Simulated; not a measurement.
# K2, PBE0: a self-consistent calculation at fixed positions

Program: an electronic-structure code (development build), plane waves with its own PAW datasets. The cell is a known structure type with other elements put in, at an estimated volume. It was generated, and needn't be a real material.

## Input

Lengths are in Å, energies in eV and positions fractional. Keys for the starting density, mixing and convergence are left out.

```yaml
crystal:
  lattice:
    - [4.040301, 0.0, 0.0]
    - [-2.02015, 3.499006, 0.0]
    - [0.0, 0.0, 6.413457]
  atoms:
    - { symbol: K, position: [0.3333, 0.6667, 0.25] }
    - { symbol: K, position: [0.6666, 0.3333, 0.75] }
kpoints:
  mp_grid: { grid: [3, 3, 2], shift: [0, 0, 0] }
magnetization:
  spin_polarized: false
scf:
  occupations: { method: gaussian, width: 0.149 }
hamiltonian:
  pseudopotentials: { kind: paw }
  xc: pbe0
basis:
  ecutwfc: 420
```

## Result

The hybrid ran on the mesh above. Its free energy and density were then corrected to a 5×5×3 mesh, by adding the change that a PBE run showed between the two meshes.

- Free energy: -3077.1943 eV per cell, -1538.5972 eV per atom (its zero depends on the PAW datasets)
- Valence electrons: 18
- k-points at the start of the run: 8
- Spin: not polarised

Electrons near each atom are the smooth valence density's integral over a sphere (radii in Å: K 1.40). The spheres may overlap, only waves up to 11 Å⁻¹ are summed, and the values aren't ionic charges.

| Atom | Electrons |
|---|---|
| K 1 | 7.85 |
| K 2 | 7.85 |

Long-wave Fourier components of the smooth valence density, as its integral over the cell times exp(-iG·r), in electrons:

| h k l | d, Å | Re | Im |
|---|---|---|---|
| 0 1 0 | 3.499 | -5.61 | 0.00 |
| 1 -1 0 | 3.499 | -5.62 | 0.00 |
| 1 0 0 | 3.499 | -5.62 | 0.00 |
| 0 0 2 | 3.207 | -10.6 | 0.00 |
| 0 1 1 | 3.072 | 8.86 | 0.00 |
| 0 1 -1 | 3.072 | -8.86 | 0.00 |
| 1 0 1 | 3.072 | -8.88 | 0.00 |
| 1 0 -1 | 3.072 | 8.88 | 0.00 |
| 1 -1 1 | 3.072 | 8.88 | 0.00 |
| 1 -1 -1 | 3.072 | -8.88 | 0.00 |
| 0 1 2 | 2.364 | 3.88 | 0.00 |
| 0 1 -2 | 2.364 | 3.88 | 0.00 |
| 1 0 2 | 2.364 | 3.89 | 0.00 |
| 1 0 -2 | 2.364 | 3.89 | 0.00 |

This state isn't known to be the ground state.
